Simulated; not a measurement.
# Mn2C2O6, a composed functional: a self-consistent calculation at fixed positions

Program: an electronic-structure code (development build), plane waves with its own PAW datasets. The cell is strained, with displaced atoms. It was generated, and needn't be a real material.

## Input

Lengths are in Å, energies in eV and positions fractional. Keys for the starting density, mixing and convergence are left out.

```yaml
crystal:
  lattice:
    - [4.917608, 0.003118, -0.005835]
    - [-2.456103, 4.263741, 0.006299]
    - [-0.008174, -2.839265, 5.378538]
  atoms:
    - { symbol: Mn, position: [0.008931, 0.995769, 0.020047] }
    - { symbol: Mn, position: [0.504329, 0.030603, 0.51783] }
    - { symbol: C, position: [0.241284, 0.52717, 0.748354] }
    - { symbol: C, position: [0.70974, 0.490057, 0.247767] }
    - { symbol: O, position: [0.548038, 0.520364, 0.768852] }
    - { symbol: O, position: [0.261748, 0.78439, 0.733154] }
    - { symbol: O, position: [0.999846, 0.215859, 0.734019] }
    - { symbol: O, position: [0.481901, 0.516745, 0.258254] }
    - { symbol: O, position: [0.746755, 0.229847, 0.259102] }
    - { symbol: O, position: [0.010666, 0.810738, 0.236815] }
kpoints:
  mp_grid: { grid: [5, 5, 4], shift: [0.5, 0.0, 0.0] }
magnetization:
  spin_polarized: false
scf:
  occupations: { method: fermi_dirac }
  lower_state_search: "off"
hamiltonian:
  pseudopotentials: { kind: paw }
  xc: { exchange: { rpw86: 0.49, rpbe: 0.51 }, correlation: pbe }
basis:
  ecutwfc: 420
```

## Result

- Free energy: -11751.5200 eV per cell, -1175.1520 eV per atom (its zero depends on the PAW datasets)
- Energy extrapolated to zero smearing: -11751.3025 eV per cell
- Valence electrons: 74
- k-points at the start of the run: 51
- Spin: not polarised

Electrons near each atom are the smooth valence density's integral over a sphere (radii in Å: Mn 1.40, C 1.06, O 0.95). The spheres may overlap, only waves up to 11 Å⁻¹ are summed, and the values aren't ionic charges.

| Atom | Electrons |
|---|---|
| Mn 1 | 14.29 |
| Mn 2 | 14.03 |
| C 3 | 5.12 |
| C 4 | 5.24 |
| O 5 | 5.65 |
| O 6 | 5.94 |
| O 7 | 5.78 |
| O 8 | 6.05 |
| O 9 | 5.74 |
| O 10 | 5.67 |

Long-wave Fourier components of the smooth valence density, as its integral over the cell times exp(-iG·r), in electrons:

| h k l | d, Å | Re | Im |
|---|---|---|---|
| 0 0 1 | 5.381 | -0.64 | -0.22 |
| 0 1 -1 | 4.122 | 0.43 | 3.89 |
| 1 0 0 | 4.120 | -0.75 | 0.26 |
| 1 -1 0 | 4.120 | 2.62 | -2.84 |
| 0 1 0 | 3.774 | 12.7 | -0.80 |
| 1 0 -1 | 3.771 | 10.4 | 1.65 |
| 1 -1 1 | 3.762 | 12.8 | -4.19 |
| 1 -1 -1 | 2.933 | 30.4 | 3.49 |
| 0 1 -2 | 2.929 | 27.3 | 4.22 |
| 1 0 1 | 2.929 | 30.1 | -2.33 |
| 0 0 2 | 2.690 | -8.89 | -5.23 |
| 0 1 1 | 2.576 | -0.70 | 2.26 |
| 1 0 -2 | 2.575 | 2.08 | 2.26 |
| 1 -1 2 | 2.569 | -2.35 | -1.32 |

This state isn't known to be the ground state.
